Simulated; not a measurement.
# Ag2Co2Dy2, a composed functional +U: a self-consistent calculation at fixed positions

Program: an electronic-structure code (development build), plane waves with its own PAW datasets. The cell is a known structure type with other elements put in, at an estimated volume. It was generated, and needn't be a real material.

## Input

Lengths are in Å, energies in eV and positions fractional. Keys for the starting density, mixing and convergence are left out.

```yaml
crystal:
  lattice:
    - [4.28906881, 0.0, 0.0]
    - [-2.14453391, 3.71444512, 0.0]
    - [0.0, 0.0, 6.7262266]
  atoms:
    - { symbol: Ag, position: [0.6667, 0.3333, 0.30797] }
    - { symbol: Ag, position: [0.3334, 0.6667, 0.80797] }
    - { symbol: Co, position: [0.6667, 0.3333, 0.72] }
    - { symbol: Co, position: [0.3334, 0.6667, 0.22] }
    - { symbol: Dy, position: [0.0, 0.0, 0.0] }
    - { symbol: Dy, position: [0.0, 0.0, 0.5] }
kpoints:
  mp_grid: { grid: [5, 5, 3], shift: [0.0, 0.0, 0.0] }
magnetization:
  spin_polarized: false
scf:
  occupations: { method: gaussian, width: 0.2843 }
hamiltonian:
  pseudopotentials: { kind: paw }
  xc:
    exchange: { pbe: { weight: 1.0, kappa: 1.146, mu: 0.2008 } }
    correlation: { pbe: { weight: 1.0, beta: 0.0699 } }
  hubbard:
    projectors: all-electron-ortho-atomic
    sites:
      - { species: Co, l: d, u_eff: 4.32 }
      - { species: Dy, l: f, u_eff: 7.19 }
basis:
  ecutwfc: 420
```

## Result

- Free energy: -46552.2550 eV per cell, -7758.7092 eV per atom (its zero depends on the PAW datasets)
- Energy extrapolated to zero smearing: -46552.1628 eV per cell
- Valence electrons: 112
- k-points at the start of the run: 38 (the crystal's symmetry wasn't imposed)
- Spin: not polarised

Electrons near each atom are the smooth valence density's integral over a sphere (radii in Å: Ag 1.40, Co 1.39, Dy 1.40). The spheres may overlap, only waves up to 11 Å⁻¹ are summed, and the values aren't ionic charges.

| Atom | Electrons |
|---|---|
| Ag 1 | 18.35 |
| Ag 2 | 18.35 |
| Co 3 | 16.66 |
| Co 4 | 16.66 |
| Dy 5 | 18.13 |
| Dy 6 | 18.13 |

Eigenvalues of the Hubbard occupation matrices (for one spin):

- Co 3 3d: 0.43 0.87 0.87 0.94 0.94
- Co 4 3d: 0.43 0.87 0.87 0.94 0.94
- Dy 5 4f: 0.00 0.00 0.98 0.99 0.99 0.99 1.00
- Dy 6 4f: 0.00 0.00 0.98 0.99 0.99 0.99 1.00

Long-wave Fourier components of the smooth valence density, as its integral over the cell times exp(-iG·r), in electrons:

| h k l | d, Å | Re | Im |
|---|---|---|---|
| 0 1 0 | 3.714 | 0.83 | 0.00 |
| 1 0 0 | 3.714 | 0.81 | 0.01 |
| 1 -1 0 | 3.714 | 0.81 | 0.01 |
| 0 0 2 | 3.363 | -17.7 | 8.20 |
| 0 1 1 | 3.252 | 0.85 | 12.5 |
| 0 1 -1 | 3.252 | -0.85 | 12.5 |
| 1 0 1 | 3.252 | -0.85 | -12.5 |
| 1 0 -1 | 3.252 | 0.85 | -12.5 |
| 1 -1 1 | 3.252 | 0.85 | 12.5 |
| 1 -1 -1 | 3.252 | -0.85 | 12.5 |
| 0 1 2 | 2.493 | 40.7 | -2.94 |
| 0 1 -2 | 2.493 | 40.7 | 2.94 |
| 1 0 2 | 2.493 | 40.7 | -2.94 |
| 1 0 -2 | 2.493 | 40.7 | 2.93 |

This state isn't known to be the ground state.
